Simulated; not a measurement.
# Cd4, a composed functional: a self-consistent calculation at fixed positions

Program: an electronic-structure code (development build), plane waves with its own PAW datasets. The cell is disordered. It was generated, and needn't be a real material.

## Input

Lengths are in Å, energies in eV and positions fractional. Keys for the starting density, mixing and convergence are left out.

```yaml
crystal:
  lattice:
    - [4.585409, -0.010122, 0.018648]
    - [0.512636, 3.606179, 0.901933]
    - [0.815249, -0.095226, 5.402275]
  atoms:
    - { symbol: Cd, position: [0.924679, 0.434618, 0.583227] }
    - { symbol: Cd, position: [0.896269, 0.910584, 0.060241] }
    - { symbol: Cd, position: [0.377605, 0.405154, 0.914172] }
    - { symbol: Cd, position: [0.481957, 0.036844, 0.484194] }
kpoints:
  mp_grid: { grid: [4, 5, 4], shift: [0.0, 0.0, 0.5] }
magnetization:
  spin_polarized: false
scf:
  occupations: { method: fermi_dirac }
  lower_state_search: "off"
hamiltonian:
  pseudopotentials: { kind: paw }
  xc: { exchange: r2scan, correlation: pbesol }
basis:
  ecutwfc: 500
```

## Result

- Free energy: -33107.2539 eV per cell, -8276.8135 eV per atom (its zero depends on the PAW datasets)
- Energy extrapolated to zero smearing: -33107.2261 eV per cell
- Valence electrons: 80
- k-points at the start of the run: 40
- Spin: not polarised

Electrons near each atom are the smooth valence density's integral over a sphere (radii in Å: Cd 1.40). The spheres may overlap, only waves up to 11 Å⁻¹ are summed, and the values aren't ionic charges.

| Atom | Electrons |
|---|---|
| Cd 1 | 18.83 |
| Cd 2 | 18.76 |
| Cd 3 | 18.80 |
| Cd 4 | 18.79 |

Long-wave Fourier components of the smooth valence density, as its integral over the cell times exp(-iG·r), in electrons:

| h k l | d, Å | Re | Im |
|---|---|---|---|
| 0 0 1 | 5.261 | -1.27 | 9.39 |
| 1 0 0 | 4.507 | -0.45 | 4.18 |
| 1 0 1 | 3.657 | 10.3 | -6.58 |
| 0 1 0 | 3.622 | 1.12 | -9.91 |
| 0 1 1 | 3.358 | 8.17 | -10.2 |
| 1 0 -1 | 3.229 | -0.02 | -2.77 |
| 1 1 0 | 2.977 | -14.4 | 16.9 |
| 1 1 1 | 2.952 | 30.4 | 26.9 |
| 0 1 -1 | 2.712 | -9.52 | 23.5 |
| 1 -1 0 | 2.692 | 0.51 | -1.69 |
| 0 0 2 | 2.631 | 32.6 | -5.78 |
| 1 -1 -1 | 2.492 | 42.1 | 10.3 |
| 1 0 2 | 2.407 | 13.0 | -21.5 |
| 0 1 2 | 2.401 | 14.4 | -7.07 |

This state isn't known to be the ground state.
